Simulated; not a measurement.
# C4O4, PBE: a self-consistent calculation at fixed positions

Program: an electronic-structure code (development build), plane waves with its own PAW datasets. The cell is strained, with displaced atoms. It was generated, and needn't be a real material.

## Input

Lengths are in Å, energies in eV and positions fractional. Keys for the starting density, mixing and convergence are left out.

```yaml
crystal:
  lattice:
    - [5.73601094, 0.04584614, -0.00995167]
    - [0.04584614, 5.7243744, 0.02302471]
    - [-0.00995167, 0.02302471, 5.6681434]
  atoms:
    - { symbol: C, position: [0.9590531, 0.95453018, 0.96872324] }
    - { symbol: C, position: [0.53716316, 0.02888324, 0.47026558] }
    - { symbol: C, position: [0.45495619, 0.55145975, 0.03878423] }
    - { symbol: C, position: [0.0500739, 0.46727356, 0.53189012] }
    - { symbol: O, position: [0.06377899, 0.06730955, 0.05627751] }
    - { symbol: O, position: [0.44069241, 0.93081756, 0.55398239] }
    - { symbol: O, position: [0.55829265, 0.43032207, 0.91831965] }
    - { symbol: O, position: [0.93828371, 0.56816734, 0.43325129] }
kpoints:
  mp_grid: { grid: [3, 3, 3], shift: [0.5, 0.5, 0.5] }
magnetization:
  spin_polarized: false
scf:
  occupations: { method: fermi_dirac }
  lower_state_search: "off"
hamiltonian:
  pseudopotentials: { kind: paw }
  xc: pbe
basis:
  ecutwfc: 420
```

## Result

- Free energy: -3260.1175 eV per cell, -407.5147 eV per atom (its zero depends on the PAW datasets)
- Energy extrapolated to zero smearing: -3260.1175 eV per cell
- Valence electrons: 40
- k-points at the start of the run: 14
- Spin: not polarised

Electrons near each atom are the smooth valence density's integral over a sphere (radii in Å: C 1.06, O 0.95). The spheres may overlap, only waves up to 11 Å⁻¹ are summed, and the values aren't ionic charges.

| Atom | Electrons |
|---|---|
| C 1 | 5.42 |
| C 2 | 6.04 |
| C 3 | 4.69 |
| C 4 | 5.43 |
| O 5 | 6.23 |
| O 6 | 6.46 |
| O 7 | 5.97 |
| O 8 | 6.23 |

Long-wave Fourier components of the smooth valence density, as its integral over the cell times exp(-iG·r), in electrons:

| h k l | d, Å | Re | Im |
|---|---|---|---|
| 1 0 0 | 5.735 | -0.17 | -0.39 |
| 0 1 0 | 5.724 | 0.11 | 0.68 |
| 0 0 1 | 5.668 | -0.35 | 0.28 |
| 1 1 0 | 4.084 | -0.32 | -3.67 |
| 0 1 1 | 4.044 | 0.81 | -5.10 |
| 1 0 -1 | 4.039 | 0.81 | 4.79 |
| 1 0 1 | 4.024 | 0.45 | -5.01 |
| 1 -1 0 | 4.019 | -0.14 | -3.59 |
| 0 1 -1 | 4.011 | -0.29 | -4.31 |
| 1 1 1 | 3.319 | 22.6 | 1.59 |
| 1 1 -1 | 3.308 | 23.2 | -1.69 |
| 1 -1 -1 | 3.291 | 22.5 | 0.00 |
| 1 -1 1 | 3.266 | 23.1 | -0.19 |
| 2 0 0 | 2.868 | 19.1 | -0.09 |

This state isn't known to be the ground state.
